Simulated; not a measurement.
# Ru2Zn6, PBE with spin-orbit coupling: a self-consistent calculation at fixed positions

Program: an electronic-structure code (development build), plane waves with its own PAW datasets. The cell is strained, with displaced atoms. It was generated, and needn't be a real material.

## Input

Lengths are in Å, energies in eV and positions fractional. Keys for the starting density, mixing and convergence are left out.

```yaml
crystal:
  lattice:
    - [-0.000167, 3.717051, 0.020154]
    - [3.707791, -0.000167, 0.005878]
    - [1.841685, 1.816864, -7.704174]
  atoms:
    - { symbol: Ru, position: [0.041761, 0.070774, 0.781745], spin: 2, spin_axis: [0.22661, 0.22356, -0.94798] }
    - { symbol: Ru, position: [0.971675, 0.956544, 0.204493], spin: 2, spin_axis: [0.22661, 0.22356, -0.94798] }
    - { symbol: Zn, position: [0.446038, 0.990364, 0.015964] }
    - { symbol: Zn, position: [0.002469, 0.496737, 0.006535] }
    - { symbol: Zn, position: [0.815902, 0.215122, 0.517537] }
    - { symbol: Zn, position: [0.183117, 0.766333, 0.503438] }
    - { symbol: Zn, position: [0.660206, 0.693754, 0.731594] }
    - { symbol: Zn, position: [0.331213, 0.432624, 0.236622] }
kpoints:
  mp_grid: { grid: [5, 5, 3], shift: [0.5, 0.0, 0.0] }
magnetization:
  noncollinear: true
  spin_orbit: true
scf:
  occupations: { method: fermi_dirac }
hamiltonian:
  pseudopotentials: { kind: paw_fr }
  xc: pbe
basis:
  ecutwfc: 420
```

## Result

- Free energy: -31670.8409 eV per cell, -3958.8551 eV per atom (its zero depends on the PAW datasets)
- Energy extrapolated to zero smearing: -31670.7929 eV per cell
- Valence electrons: 104
- k-points at the start of the run: 75
- Spin: spinor wavefunctions, with every site's spin moment under 0.01 μB

Electrons near each atom are the smooth valence density's integral over a sphere (radii in Å: Ru 1.40, Zn 1.40). The spheres may overlap, only waves up to 11 Å⁻¹ are summed, and the values aren't ionic charges.

| Atom | Electrons |
|---|---|
| Ru 1 | 15.48 |
| Ru 2 | 15.74 |
| Zn 3 | 12.41 |
| Zn 4 | 12.07 |
| Zn 5 | 11.83 |
| Zn 6 | 11.70 |
| Zn 7 | 12.01 |
| Zn 8 | 11.90 |

Long-wave Fourier components of the smooth valence density, as the integral over the cell of the density times exp(-iG·r), in electrons:

| h k l | d, Å | Re | Im |
|---|---|---|---|
| 0 0 1 | 7.717 | 6.74 | 0.17 |
| 0 0 2 | 3.858 | -1.77 | -10.8 |
| 1 0 0 | 3.623 | 20.7 | -4.42 |
| 0 1 0 | 3.608 | 12.4 | 3.64 |
| 1 0 1 | 3.605 | -13.6 | -4.20 |
| 0 1 1 | 3.603 | -2.20 | 3.21 |
| 1 0 -1 | 3.028 | 9.88 | -4.93 |
| 0 1 -1 | 3.013 | 5.34 | -5.30 |
| 0 1 2 | 3.003 | -0.14 | -3.14 |
| 1 0 2 | 2.998 | 2.18 | -1.68 |
| 1 -1 0 | 2.625 | 2.29 | 5.82 |
| 1 1 1 | 2.625 | -3.45 | -7.03 |
| 0 0 3 | 2.572 | -10.2 | -1.46 |
| 1 1 0 | 2.493 | 9.32 | -2.24 |

This state isn't known to be the ground state.
